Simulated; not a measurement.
# La2Bi2, a composed functional: a self-consistent calculation at fixed positions

Program: an electronic-structure code (development build), plane waves with its own PAW datasets. The cell is strained, with displaced atoms. It was generated, and needn't be a real material.

## Input

Lengths are in Å, energies in eV and positions fractional. Keys for the starting density, mixing and convergence are left out.

```yaml
crystal:
  lattice:
    - [-3.233516, 0.004007, 3.26028]
    - [3.230017, -0.004812, 3.25678]
    - [-0.008819, 6.496293, -0.000805]
  atoms:
    - { symbol: La, position: [0.008298, 0.018065, 0.981306] }
    - { symbol: La, position: [0.441011, 0.518553, 0.520133] }
    - { symbol: Bi, position: [0.025101, 0.002212, 0.50291] }
    - { symbol: Bi, position: [0.50233, 0.506779, 0.004757] }
kpoints:
  mp_grid: { grid: [2, 2, 2], shift: [0, 0, 0] }
magnetization:
  spin_polarized: false
scf:
  occupations: { method: fermi_dirac }
hamiltonian:
  pseudopotentials: { kind: paw }
  xc:
    exchange: pbe
    correlation: pbe
    exx: { coeff: 0.208, omega: 0.269 }
basis:
  ecutwfc: 420
```

## Result

The hybrid ran on the mesh above. Its free energy and density were then corrected to a 4×4×3 mesh, by adding the change that a PBE run showed between the two meshes.

- Free energy: -37311.1546 eV per cell, -9327.7886 eV per atom (its zero depends on the PAW datasets)
- Valence electrons: 52
- k-points at the start of the run: 8
- Spin: not polarised

Electrons near each atom are the smooth valence density's integral over a sphere (radii in Å: La 1.40, Bi 1.40). The spheres may overlap, only waves up to 11 Å⁻¹ are summed, and the values aren't ionic charges.

| Atom | Electrons |
|---|---|
| La 1 | 8.15 |
| La 2 | 8.20 |
| Bi 3 | 13.14 |
| Bi 4 | 13.10 |

Long-wave Fourier components of the smooth valence density, as its integral over the cell times exp(-iG·r), in electrons:

| h k l | d, Å | Re | Im |
|---|---|---|---|
| 0 0 1 | 6.496 | 0.00 | 1.94 |
| 1 0 0 | 4.592 | 0.30 | -4.44 |
| 0 1 0 | 4.587 | -0.02 | 0.34 |
| 1 0 1 | 3.753 | -8.76 | 3.86 |
| 0 1 -1 | 3.751 | -8.90 | -1.12 |
| 1 0 -1 | 3.747 | -9.41 | 2.91 |
| 0 1 1 | 3.743 | -8.88 | -0.27 |
| 1 1 0 | 3.259 | 25.9 | -1.59 |
| 0 0 2 | 3.248 | 25.9 | -0.92 |
| 1 -1 0 | 3.232 | 25.4 | 1.31 |
| 1 1 -1 | 2.913 | 0.18 | -1.47 |
| 1 1 1 | 2.912 | 0.12 | 0.17 |
| 1 -1 1 | 2.897 | 0.29 | 0.62 |
| 1 -1 -1 | 2.890 | 0.72 | -0.94 |

This state isn't known to be the ground state.
